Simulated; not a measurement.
# K2Sb2AlO7, a composed functional: a self-consistent calculation at fixed positions

Program: an electronic-structure code (development build), plane waves with its own PAW datasets. The cell is a crystal's, with a point defect. It was generated, and needn't be a real material.

## Input

Lengths are in Å, energies in eV and positions fractional. Keys for the starting density, mixing and convergence are left out.

```yaml
crystal:
  lattice:
    - [5.600836, 0.036921, 0.080134]
    - [-2.768443, 4.887425, -0.001244]
    - [0.114457, 0.06403, 8.372177]
  atoms:
    - { symbol: K, position: [0.337437, 0.656145, 0.588843] }
    - { symbol: K, position: [0.671749, 0.332496, 0.392884] }
    - { symbol: Sb, position: [0.342278, 0.673999, 0.155524] }
    - { symbol: Sb, position: [0.655006, 0.314975, 0.833418] }
    - { symbol: Al, position: [0.983996, 0.97829, 0.781994] }
    - { symbol: O, position: [0.184532, 0.849125, 0.291152] }
    - { symbol: O, position: [0.188359, 0.358224, 0.292653] }
    - { symbol: O, position: [0.664543, 0.842822, 0.287595] }
    - { symbol: O, position: [0.817629, 0.168172, 0.700795] }
    - { symbol: O, position: [0.350938, 0.156674, 0.703917] }
    - { symbol: O, position: [0.840731, 0.681793, 0.703619] }
    - { symbol: O, position: [0.984652, 0.9959, 0.994221] }
kpoints:
  mp_grid: { grid: [4, 4, 2], shift: [0.0, 0.0, 0.5] }
magnetization:
  spin_polarized: false
scf:
  occupations: { method: fermi_dirac }
  lower_state_search: "off"
hamiltonian:
  pseudopotentials: { kind: paw }
  xc: { exchange: r2scan, correlation: pbe }
basis:
  ecutwfc: 500
```

## Result

- Free energy: -20599.7713 eV per cell, -1716.6476 eV per atom (its zero depends on the PAW datasets)
- Energy extrapolated to zero smearing: -20599.5697 eV per cell
- Valence electrons: 93
- k-points at the start of the run: 16
- Spin: not polarised

Electrons near each atom are the smooth valence density's integral over a sphere (radii in Å: K 1.40, Sb 1.40, Al 1.40, O 0.95). The spheres may overlap, only waves up to 11 Å⁻¹ are summed, and the values aren't ionic charges.

| Atom | Electrons |
|---|---|
| K 1 | 7.83 |
| K 2 | 7.82 |
| Sb 3 | 13.51 |
| Sb 4 | 13.67 |
| Al 5 | 4.40 |
| O 6 | 5.50 |
| O 7 | 5.55 |
| O 8 | 5.50 |
| O 9 | 5.86 |
| O 10 | 5.83 |
| O 11 | 5.85 |
| O 12 | 5.50 |

Long-wave Fourier components of the smooth valence density, as its integral over the cell times exp(-iG·r), in electrons:

| h k l | d, Å | Re | Im |
|---|---|---|---|
| 0 0 1 | 8.369 | -2.05 | 1.99 |
| 0 1 0 | 4.905 | -3.98 | 0.05 |
| 1 0 0 | 4.890 | -9.32 | 0.70 |
| 1 -1 0 | 4.836 | -7.58 | 0.62 |
| 1 0 1 | 4.282 | -15.7 | 1.65 |
| 0 1 1 | 4.260 | 23.2 | 2.97 |
| 1 -1 1 | 4.218 | 22.7 | 1.36 |
| 0 1 -1 | 4.204 | -14.1 | -1.71 |
| 0 0 2 | 4.184 | -27.7 | -0.62 |
| 1 0 -1 | 4.164 | 22.0 | -1.36 |
| 1 -1 -1 | 4.158 | -15.3 | -0.18 |
| 1 0 2 | 3.231 | -13.3 | -0.72 |
| 0 1 2 | 3.208 | 20.5 | 2.19 |
| 1 -1 2 | 3.191 | 22.2 | 2.43 |

This state isn't known to be the ground state.
